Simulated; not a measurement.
# CaTiO3, HSE06: a self-consistent calculation at fixed positions

Program: an electronic-structure code (development build), plane waves with its own PAW datasets. The cell is strained, with displaced atoms. It was generated, and needn't be a real material.

## Input

Lengths are in Å, energies in eV and positions fractional. Keys for the starting density, mixing and convergence are left out.

```yaml
crystal:
  lattice:
    - [2.677785, 2.687884, -0.016719]
    - [2.659551, -2.669866, -0.004466]
    - [0.015092, 0.008624, -3.822282]
  atoms:
    - { symbol: Ca, position: [0.512242, 0.489191, 0.003347] }
    - { symbol: Ti, position: [0.005353, 0.017305, 0.505594] }
    - { symbol: O, position: [0.985489, 0.0173, 0.015674] }
    - { symbol: O, position: [0.490137, 0.9783, 0.490979] }
    - { symbol: O, position: [0.034938, 0.495415, 0.513498] }
kpoints:
  mp_grid: { grid: [2, 2, 2], shift: [0, 0, 0] }
magnetization:
  spin_polarized: false
scf:
  occupations: { method: fermi_dirac }
hamiltonian:
  pseudopotentials: { kind: paw }
  xc: hse06
basis:
  ecutwfc: 420
```

## Result

The hybrid ran on the mesh above. Its free energy and density were then corrected to a 5×5×5 mesh, by adding the change that a PBE run showed between the two meshes.

- Free energy: -6026.6107 eV per cell, -1205.3221 eV per atom (its zero depends on the PAW datasets)
- Valence electrons: 40
- k-points at the start of the run: 8
- Spin: not polarised

Electrons near each atom are the smooth valence density's integral over a sphere (radii in Å: Ca 1.40, Ti 1.40, O 0.95). The spheres may overlap, only waves up to 11 Å⁻¹ are summed, and the values aren't ionic charges.

| Atom | Electrons |
|---|---|
| Ca 1 | 8.37 |
| Ti 2 | 12.62 |
| O 3 | 5.83 |
| O 4 | 5.83 |
| O 5 | 5.85 |

Long-wave Fourier components of the smooth valence density, as its integral over the cell times exp(-iG·r), in electrons:

| h k l | d, Å | Re | Im |
|---|---|---|---|
| 0 0 1 | 3.822 | -6.85 | -0.21 |
| 1 0 0 | 3.794 | 6.72 | -0.74 |
| 0 1 0 | 3.768 | 6.72 | -1.38 |
| 1 0 1 | 2.705 | -7.17 | 2.70 |
| 0 1 1 | 2.687 | -7.28 | -1.22 |
| 1 0 -1 | 2.681 | -7.35 | 1.67 |
| 0 1 -1 | 2.680 | -7.29 | 0.14 |
| 1 -1 0 | 2.679 | 7.29 | 1.96 |
| 1 1 0 | 2.669 | 7.37 | -1.09 |
| 1 -1 1 | 2.198 | 8.91 | -1.74 |
| 1 1 1 | 2.196 | 8.97 | 0.36 |
| 1 -1 -1 | 2.189 | 8.90 | -1.08 |
| 1 1 -1 | 2.180 | 9.03 | 1.04 |
| 0 0 2 | 1.911 | 16.3 | -1.18 |

This state isn't known to be the ground state.
